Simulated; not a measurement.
# Hf4O8, PBE: a self-consistent calculation at fixed positions

Program: an electronic-structure code (development build), plane waves with its own PAW datasets. The cell is disordered. It was generated, and needn't be a real material.

## Input

Lengths are in Å, energies in eV and positions fractional. Keys for the starting density, mixing and convergence are left out.

```yaml
crystal:
  lattice:
    - [5.652879, 0.276237, 0.337852]
    - [0.984134, 6.219956, -0.380995]
    - [-0.399492, 0.958008, 4.437983]
  atoms:
    - { symbol: Hf, position: [0.29478, 0.76724, 0.912633] }
    - { symbol: Hf, position: [0.803722, 0.709658, 0.229486] }
    - { symbol: Hf, position: [0.050119, 0.236856, 0.13181] }
    - { symbol: Hf, position: [0.763641, 0.059269, 0.660545] }
    - { symbol: O, position: [0.947048, 0.634503, 0.747123] }
    - { symbol: O, position: [0.390444, 0.011985, 0.431395] }
    - { symbol: O, position: [0.945805, 0.380199, 0.593159] }
    - { symbol: O, position: [0.154349, 0.849775, 0.394076] }
    - { symbol: O, position: [0.338841, 0.172035, 0.750399] }
    - { symbol: O, position: [0.40653, 0.346104, 0.450673] }
    - { symbol: O, position: [0.210513, 0.448504, 0.709167] }
    - { symbol: O, position: [0.504672, 0.044507, 0.080611] }
kpoints:
  mp_grid: { grid: [3, 3, 4], shift: [0.5, 0.5, 0.0] }
magnetization:
  spin_polarized: false
scf:
  occupations: { method: fermi_dirac }
  lower_state_search: "off"
hamiltonian:
  pseudopotentials: { kind: paw }
  xc: pbe
basis:
  ecutwfc: 420
```

## Result

- Free energy: -67404.7698 eV per cell, -5617.0641 eV per atom (its zero depends on the PAW datasets)
- Energy extrapolated to zero smearing: -67404.6376 eV per cell
- Valence electrons: 152
- k-points at the start of the run: 19
- Spin: not polarised

Electrons near each atom are the smooth valence density's integral over a sphere (radii in Å: Hf 1.40, O 0.95). The spheres may overlap, only waves up to 11 Å⁻¹ are summed, and the values aren't ionic charges.

| Atom | Electrons |
|---|---|
| Hf 1 | 23.70 |
| Hf 2 | 23.81 |
| Hf 3 | 23.72 |
| Hf 4 | 23.81 |
| O 5 | 5.57 |
| O 6 | 5.53 |
| O 7 | 5.57 |
| O 8 | 5.55 |
| O 9 | 5.55 |
| O 10 | 5.44 |
| O 11 | 5.54 |
| O 12 | 5.53 |

Long-wave Fourier components of the smooth valence density, as its integral over the cell times exp(-iG·r), in electrons:

| h k l | d, Å | Re | Im |
|---|---|---|---|
| 0 1 0 | 6.119 | 20.7 | 5.58 |
| 1 0 0 | 5.549 | 22.3 | -1.89 |
| 1 1 0 | 4.606 | -15.7 | -1.48 |
| 0 0 1 | 4.511 | 8.84 | 1.02 |
| 0 1 1 | 3.904 | 1.53 | 20.7 |
| 1 -1 0 | 3.747 | -9.75 | 16.2 |
| 1 0 -1 | 3.585 | -4.13 | -7.19 |
| 1 0 1 | 3.422 | 12.6 | -30.3 |
| 0 1 -1 | 3.408 | -7.32 | 4.90 |
| 1 1 1 | 3.337 | -21.8 | 0.81 |
| 1 1 -1 | 3.120 | 27.2 | -48.8 |
| 1 -1 -1 | 3.067 | 10.2 | 38.4 |
| 0 2 0 | 3.060 | -30.8 | -15.0 |
| 1 2 0 | 2.946 | 6.85 | 14.6 |

This state isn't known to be the ground state.
